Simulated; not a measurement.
# MgSi7C8, PBE: a self-consistent calculation at fixed positions

Program: an electronic-structure code (development build), plane waves with its own PAW datasets. The cell is a crystal's, with a point defect. It was generated, and needn't be a real material.

## Input

Lengths are in Å, energies in eV and positions fractional. Keys for the starting density, mixing and convergence are left out.

```yaml
crystal:
  lattice:
    - [0.0, 4.37034566, 4.37034566]
    - [4.37034566, 0.0, 4.37034566]
    - [4.37034566, 4.37034566, 0.0]
  atoms:
    - { symbol: Mg, position: [0.0, 0.0, 0.0] }
    - { symbol: Si, position: [0.0, 0.0, 0.5] }
    - { symbol: Si, position: [0.0, 0.5, 0.0] }
    - { symbol: Si, position: [0.0, 0.5, 0.5] }
    - { symbol: Si, position: [0.5, 0.0, 0.0] }
    - { symbol: Si, position: [0.5, 0.0, 0.5] }
    - { symbol: Si, position: [0.5, 0.5, 0.0] }
    - { symbol: Si, position: [0.5, 0.5, 0.5] }
    - { symbol: C, position: [0.125, 0.125, 0.125], spin: 0.5 }
    - { symbol: C, position: [0.125, 0.125, 0.625], spin: 0.5 }
    - { symbol: C, position: [0.125, 0.625, 0.125], spin: 0.5 }
    - { symbol: C, position: [0.125, 0.625, 0.625] }
    - { symbol: C, position: [0.625, 0.125, 0.125], spin: 0.5 }
    - { symbol: C, position: [0.625, 0.125, 0.625] }
    - { symbol: C, position: [0.625, 0.625, 0.125] }
    - { symbol: C, position: [0.625, 0.625, 0.625] }
kpoints:
  mp_grid: { grid: [4, 4, 4], shift: [0.0, 0.0, 0.0] }
magnetization:
  spin_polarized: true
scf:
  occupations: { method: gaussian, width: 0.0286 }
hamiltonian:
  pseudopotentials: { kind: paw }
  xc: pbe
basis:
  ecutwfc: 420
```

## Result

- Free energy: -8379.4879 eV per cell, -523.7180 eV per atom (its zero depends on the PAW datasets)
- Energy extrapolated to zero smearing: -8379.4862 eV per cell
- Valence electrons: 70
- k-points at the start of the run: 8
- Spin: collinear
- Total spin moment of the cell: about 0.3 μB

Electrons near each atom are the smooth valence density's integral over a sphere (radii in Å: Mg 1.40, Si 1.40, C 1.06). The spheres may overlap, only waves up to 11 Å⁻¹ are summed, and the values aren't ionic charges. The spin moments are the program's own, from other spheres that don't overlap.

| Atom | Electrons | Spin moment, μB |
|---|---|---|
| Mg 1 | 10.60 | 0.01 |
| Si 2 | 4.48 | 0.00 |
| Si 3 | 4.48 | 0.00 |
| Si 4 | 4.48 | 0.00 |
| Si 5 | 4.48 | 0.00 |
| Si 6 | 4.48 | 0.00 |
| Si 7 | 4.48 | 0.00 |
| Si 8 | 4.48 | 0.00 |
| C 9 | 4.13 | 0.05 |
| C 10 | 4.13 | 0.05 |
| C 11 | 4.13 | 0.05 |
| C 12 | 4.23 | 0.00 |
| C 13 | 4.13 | 0.05 |
| C 14 | 4.23 | 0.00 |
| C 15 | 4.23 | 0.00 |
| C 16 | 4.23 | 0.00 |

Long-wave Fourier components of the smooth valence density, as its integral over the cell times exp(-iG·r), in electrons:

| h k l | d, Å | Re | Im |
|---|---|---|---|
| 0 0 1 | 5.046 | 6.16 | -0.02 |
| 0 1 0 | 5.046 | 6.16 | -0.02 |
| 1 0 0 | 5.046 | 6.16 | -0.02 |
| 1 1 1 | 5.046 | 6.16 | 0.02 |
| 0 1 1 | 4.370 | 6.15 | 0.00 |
| 1 0 1 | 4.370 | 6.15 | 0.00 |
| 1 1 0 | 4.370 | 6.15 | 0.00 |
| 0 1 -1 | 3.090 | 6.16 | 0.00 |
| 1 0 -1 | 3.090 | 6.16 | 0.00 |
| 1 1 2 | 3.090 | 6.16 | 0.00 |
| 1 2 1 | 3.090 | 6.16 | 0.00 |
| 1 -1 0 | 3.090 | 6.16 | 0.00 |
| 2 1 1 | 3.090 | 6.16 | 0.00 |
| 1 1 -1 | 2.635 | 6.07 | -0.05 |

This state isn't known to be the ground state.
